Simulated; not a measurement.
# NpO2, PBE +U with spin-orbit coupling: a self-consistent calculation at fixed positions

Program: an electronic-structure code (development build), plane waves with its own PAW datasets. The cell is a known structure type with other elements put in, at an estimated volume, with no exact symmetry. It was generated, and needn't be a real material.

## Input

Lengths are in Å, energies in eV and positions fractional. Keys for the starting density, mixing and convergence are left out.

```yaml
crystal:
  lattice:
    - [0.0, 2.73148974, 2.73148974]
    - [2.73148974, 0.0, 2.73148974]
    - [2.73148974, 2.73148974, 0.0]
  atoms:
    - { symbol: Np, position: [0.986843054, 0.002194233, 0.998708638] }
    - { symbol: O, position: [0.250243579, 0.240612837, 0.244329256] }
    - { symbol: O, position: [0.760159436, 0.743182474, 0.746349042] }
kpoints:
  mp_grid: { grid: [6, 6, 6], shift: [0.0, 0.0, 0.0] }
magnetization:
  noncollinear: true
  spin_orbit: true
scf:
  occupations: { method: fermi_dirac, width: 0.0469 }
hamiltonian:
  pseudopotentials: { kind: paw_fr }
  xc: pbe
  hubbard:
    projectors: all-electron-ortho-atomic
    sites: [{ species: Np, l: f, u_eff: 3.64 }]
basis:
  ecutwfc: 420
```

## Result

- Free energy: -15792.4315 eV per cell, -5264.1438 eV per atom (its zero depends on the PAW datasets)
- Energy extrapolated to zero smearing: -15792.4192 eV per cell
- Valence electrons: 27
- k-points at the start of the run: 112
- Spin: spinor wavefunctions, with every site's spin moment under 0.01 μB

Electrons near each atom are the smooth valence density's integral over a sphere (radii in Å: Np 1.40, O 0.95). The spheres may overlap, only waves up to 11 Å⁻¹ are summed, and the values aren't ionic charges.

| Atom | Electrons |
|---|---|
| Np 1 | 12.01 |
| O 2 | 5.73 |
| O 3 | 5.73 |

Eigenvalues of the Hubbard occupation matrices (spin and orbital together):

- Np 1 5f: 0.04 0.04 0.04 0.04 0.04 0.04 0.04 0.04 0.13 0.13 0.59 0.59 0.99 0.99

Long-wave Fourier components of the smooth valence density, as the integral over the cell of the density times exp(-iG·r), in electrons:

| h k l | d, Å | Re | Im |
|---|---|---|---|
| 0 0 1 | 3.154 | 7.02 | 0.06 |
| 0 1 0 | 3.154 | 7.03 | -0.09 |
| 1 0 0 | 3.154 | 7.23 | 0.56 |
| 1 1 1 | 3.154 | 6.51 | 0.51 |
| 0 1 1 | 2.732 | -2.86 | -0.72 |
| 1 0 1 | 2.732 | -2.91 | 0.55 |
| 1 1 0 | 2.732 | -2.89 | 0.23 |
| 0 1 -1 | 1.931 | 8.37 | 0.07 |
| 1 0 -1 | 1.931 | 8.34 | -0.17 |
| 1 1 2 | 1.931 | 8.34 | 0.66 |
| 1 2 1 | 1.931 | 8.33 | 0.73 |
| 1 -1 0 | 1.931 | 8.34 | -0.23 |
| 2 1 1 | 1.931 | 8.32 | 0.50 |
| 0 1 2 | 1.647 | 1.34 | 0.00 |

A later search on this cell and these settings reached a state 528 meV per atom lower, so the state above isn't the ground state. An open f shell has many self-consistent states, and a run often ends in a higher one.
